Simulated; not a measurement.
# NiF8B2, PBE +U: a self-consistent calculation at fixed positions

Program: an electronic-structure code (development build), plane waves with its own PAW datasets. The cell is a slab in vacuum. It was generated, and needn't be a real material.

## Input

Lengths are in Å, energies in eV and positions fractional. Keys for the starting density, mixing and convergence are left out.

```yaml
crystal:
  lattice:
    - [6.252262, 0.0, 0.0]
    - [1.569166, 4.143802, 0.0]
    - [0.0, 0.0, 14.764632]
  atoms:
    - { symbol: Ni, position: [0.776232, 0.084684, 0.209056], spin: 2.0 }
    - { symbol: F, position: [0.094549, 0.12231, 0.094969], spin: 0.0 }
    - { symbol: F, position: [0.76188, 0.928345, 0.035589], spin: 0.0 }
    - { symbol: F, position: [0.371743, 0.226969, 0.1445], spin: 0.0 }
    - { symbol: F, position: [0.148638, 0.985014, 0.278495], spin: 0.0 }
    - { symbol: F, position: [0.204197, 0.48489, 0.027499], spin: 0.0 }
    - { symbol: F, position: [0.492705, 0.653386, 0.256429], spin: 0.0 }
    - { symbol: F, position: [0.670872, 0.584437, 0.098399], spin: 0.0 }
    - { symbol: F, position: [0.048567, 0.550438, 0.161656], spin: 0.0 }
    - { symbol: B, position: [0.175722, 0.369836, 0.106571], spin: 0.0 }
    - { symbol: B, position: [0.669217, 0.722179, 0.017365], spin: 0.0 }
kpoints:
  mp_grid: { grid: [3, 4, 1], shift: [0.5, 0.5, 0.0] }
magnetization:
  spin_polarized: true
scf:
  occupations: { method: fermi_dirac }
hamiltonian:
  pseudopotentials: { kind: paw }
  xc: pbe
  hubbard:
    projectors: all-electron-ortho-atomic
    sites: [{ species: Ni, l: d, u_eff: 6.91 }]
basis:
  ecutwfc: 420
```

## Result

- Free energy: -12609.8666 eV per cell, -1146.3515 eV per atom (its zero depends on the PAW datasets)
- Energy extrapolated to zero smearing: -12609.8230 eV per cell
- Valence electrons: 80
- k-points at the start of the run: 6
- Spin: collinear
- Total spin moment of the cell: about 2.0 μB

Electrons near each atom are the smooth valence density's integral over a sphere (radii in Å: Ni 1.38, F 0.96, B 1.15). The spheres may overlap, only waves up to 11 Å⁻¹ are summed, and the values aren't ionic charges. The spin moments are the program's own, from other spheres that don't overlap.

| Atom | Electrons | Spin moment, μB |
|---|---|---|
| Ni 1 | 16.17 | 1.89 |
| F 2 | 6.87 | 0.01 |
| F 3 | 6.87 | 0.02 |
| F 4 | 6.94 | 0.01 |
| F 5 | 6.43 | -0.42 |
| F 6 | 6.91 | 0.00 |
| F 7 | 6.45 | -0.36 |
| F 8 | 6.83 | 0.02 |
| F 9 | 7.00 | 0.01 |
| B 10 | 8.52 | 0.00 |
| B 11 | 4.96 | 0.12 |

Eigenvalues of the Hubbard occupation matrices (spin up; spin down):

- Ni 1 3d: 1.00 1.00 1.00 1.00 1.00; 0.03 0.06 1.00 1.00 1.00

Long-wave Fourier components of the smooth valence density, as its integral over the cell times exp(-iG·r), in electrons:

| h k l | d, Å | Re | Im |
|---|---|---|---|
| 0 0 1 | 14.765 | 40.9 | -54.9 |
| 0 0 2 | 7.382 | -12.1 | -38.6 |
| 1 0 0 | 5.847 | 6.35 | 5.26 |
| 1 0 1 | 5.436 | 9.48 | -0.72 |
| 1 0 -1 | 5.436 | 0.13 | 6.58 |
| 0 0 3 | 4.921 | -10.6 | -2.25 |
| 1 0 2 | 4.583 | 5.85 | -9.51 |
| 1 0 -2 | 4.583 | -2.94 | 0.61 |
| 0 1 0 | 4.144 | 7.38 | -4.81 |
| 1 1 0 | 4.143 | 1.06 | 7.74 |
| 0 1 1 | 3.990 | -8.17 | -12.6 |
| 0 1 -1 | 3.990 | 2.77 | 5.92 |
| 1 1 1 | 3.989 | -7.22 | 1.26 |
| 1 1 -1 | 3.989 | -12.9 | 15.8 |

This state isn't known to be the ground state.
